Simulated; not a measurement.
# B3N6LiSr4, PBE: a self-consistent calculation at fixed positions

Program: an electronic-structure code (development build), plane waves with its own PAW datasets. The cell is strained, with displaced atoms. It was generated, and needn't be a real material.

## Input

Lengths are in Å, energies in eV and positions fractional. Keys for the starting density, mixing and convergence are left out.

```yaml
crystal:
  lattice:
    - [-3.845, 3.834928, 3.790983]
    - [3.690808, -3.7673, 3.569163]
    - [3.755517, 3.677817, -3.723355]
  atoms:
    - { symbol: B, position: [0.001816, 0.513285, 0.49391] }
    - { symbol: B, position: [0.503926, 0.999566, 0.503516] }
    - { symbol: B, position: [0.48525, 0.50039, 0.009222] }
    - { symbol: "N", position: [0.995001, 0.321132, 0.317002] }
    - { symbol: "N", position: [0.327139, 0.002332, 0.325515] }
    - { symbol: "N", position: [0.001169, 0.679842, 0.700256] }
    - { symbol: "N", position: [0.692031, 0.990612, 0.688981] }
    - { symbol: "N", position: [0.338195, 0.310697, 0.006928] }
    - { symbol: "N", position: [0.692863, 0.692813, 0.010119] }
    - { symbol: Li, position: [0.997848, 0.994553, 0.977596] }
    - { symbol: Sr, position: [0.514325, 0.495566, 0.512799] }
    - { symbol: Sr, position: [0.489638, 0.006587, 0.996458] }
    - { symbol: Sr, position: [0.997749, 0.981427, 0.484156] }
    - { symbol: Sr, position: [0.986526, 0.498969, 0.997298] }
kpoints:
  mp_grid: { grid: [4, 4, 4], shift: [0.5, 0.5, 0.5] }
magnetization:
  spin_polarized: false
scf:
  occupations: { method: fermi_dirac }
  lower_state_search: "off"
hamiltonian:
  pseudopotentials: { kind: paw }
  xc: pbe
basis:
  ecutwfc: 420
```

## Result

- Free energy: -17167.2569 eV per cell, -1226.2326 eV per atom (its zero depends on the PAW datasets)
- Energy extrapolated to zero smearing: -17167.2569 eV per cell
- Valence electrons: 82
- k-points at the start of the run: 32
- Spin: not polarised

Electrons near each atom are the smooth valence density's integral over a sphere (radii in Å: B 1.15, N 1.02, Li 1.40, Sr 1.40). The spheres may overlap, only waves up to 11 Å⁻¹ are summed, and the values aren't ionic charges.

| Atom | Electrons |
|---|---|
| B 1 | 4.19 |
| B 2 | 4.11 |
| B 3 | 4.41 |
| N 4 | 5.05 |
| N 5 | 5.09 |
| N 6 | 5.03 |
| N 7 | 4.97 |
| N 8 | 5.22 |
| N 9 | 4.95 |
| Li 10 | 2.84 |
| Sr 11 | 8.12 |
| Sr 12 | 8.12 |
| Sr 13 | 8.11 |
| Sr 14 | 8.12 |

Long-wave Fourier components of the smooth valence density, as its integral over the cell times exp(-iG·r), in electrons:

| h k l | d, Å | Re | Im |
|---|---|---|---|
| 1 -1 0 | 5.348 | 1.80 | -3.50 |
| 1 0 -1 | 5.342 | 1.90 | 0.05 |
| 1 0 0 | 5.301 | 1.66 | 1.57 |
| 0 0 1 | 5.225 | 2.39 | 0.20 |
| 0 1 -1 | 5.209 | 2.45 | -0.34 |
| 0 1 0 | 5.126 | 2.12 | 0.85 |
| 1 -1 1 | 3.755 | -5.40 | -0.47 |
| 1 -1 -1 | 3.720 | -5.25 | -0.46 |
| 1 1 -1 | 3.677 | -5.29 | -0.04 |
| 2 -1 0 | 3.115 | -11.6 | 1.51 |
| 2 -1 -1 | 3.114 | -10.9 | 0.11 |
| 2 0 -1 | 3.092 | -9.80 | 2.89 |
| 1 0 -2 | 3.046 | -11.2 | -2.72 |
| 1 -2 1 | 3.035 | -10.3 | 0.18 |

This state isn't known to be the ground state.
